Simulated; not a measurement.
# Tm2Fe2S6, a composed functional: a self-consistent calculation at fixed positions

Program: an electronic-structure code (development build), plane waves with its own PAW datasets. The cell is a known structure type with other elements put in, at an estimated volume. It was generated, and needn't be a real material.

## Input

Lengths are in Å, energies in eV and positions fractional. Keys for the starting density, mixing and convergence are left out.

```yaml
crystal:
  lattice:
    - [3.754358, 0.0, 0.0]
    - [1.877179, -5.731821, 0.0]
    - [0.0, 0.0, -8.605161]
  atoms:
    - { symbol: Tm, position: [0.75587, 0.48826, 0.75] }
    - { symbol: Tm, position: [0.24413, 0.51174, 0.25] }
    - { symbol: Fe, position: [0.0, 0.0, 0.0] }
    - { symbol: Fe, position: [0.0, 0.0, 0.5] }
    - { symbol: S, position: [0.35868, 0.28264, 0.94318] }
    - { symbol: S, position: [0.64132, 0.71736, 0.44318] }
    - { symbol: S, position: [0.64132, 0.71736, 0.05682] }
    - { symbol: S, position: [0.35868, 0.28264, 0.55682] }
    - { symbol: S, position: [0.08307, 0.83386, 0.75] }
    - { symbol: S, position: [0.91693, 0.16614, 0.25] }
kpoints:
  mp_grid: { grid: [5, 3, 2], shift: [0.5, 0.0, 0.5] }
magnetization:
  spin_polarized: false
scf:
  occupations: { method: fermi_dirac }
  lower_state_search: standard
hamiltonian:
  pseudopotentials: { kind: paw }
  xc: { exchange: r2scan, correlation: pbe }
basis:
  ecutwfc: 500
```

## Result

- Free energy: -40255.9084 eV per cell, -4025.5908 eV per atom (its zero depends on the PAW datasets)
- Energy extrapolated to zero smearing: -40255.4809 eV per cell
- Valence electrons: 114
- k-points at the start of the run: 8
- Spin: not polarised

Electrons near each atom are the smooth valence density's integral over a sphere (radii in Å: Tm 1.40, Fe 1.40, S 1.32). The spheres may overlap, only waves up to 11 Å⁻¹ are summed, and the values aren't ionic charges.

| Atom | Electrons |
|---|---|
| Tm 1 | 20.79 |
| Tm 2 | 20.79 |
| Fe 3 | 15.43 |
| Fe 4 | 15.43 |
| S 5 | 5.35 |
| S 6 | 5.35 |
| S 7 | 5.35 |
| S 8 | 5.35 |
| S 9 | 5.42 |
| S 10 | 5.42 |

Long-wave Fourier components of the smooth valence density, as its integral over the cell times exp(-iG·r), in electrons:

| h k l | d, Å | Re | Im |
|---|---|---|---|
| 0 1 0 | 5.732 | -10.6 | 0.00 |
| 0 1 1 | 4.770 | 1.19 | 0.00 |
| 0 1 -1 | 4.770 | -1.19 | 0.00 |
| 0 0 2 | 4.303 | -6.37 | 0.00 |
| 1 0 0 | 3.568 | 23.2 | 0.00 |
| 1 1 0 | 3.568 | 23.2 | 0.00 |
| 0 1 2 | 3.441 | 52.7 | 0.00 |
| 0 1 -2 | 3.441 | 52.7 | 0.00 |
| 1 0 1 | 3.296 | -26.5 | 0.00 |
| 1 0 -1 | 3.296 | 26.5 | 0.00 |
| 1 1 1 | 3.296 | 26.5 | 0.00 |
| 1 1 -1 | 3.296 | -26.5 | 0.00 |
| 0 2 0 | 2.866 | 41.2 | 0.00 |
| 1 0 2 | 2.746 | 12.5 | 0.00 |

This state isn't known to be the ground state.
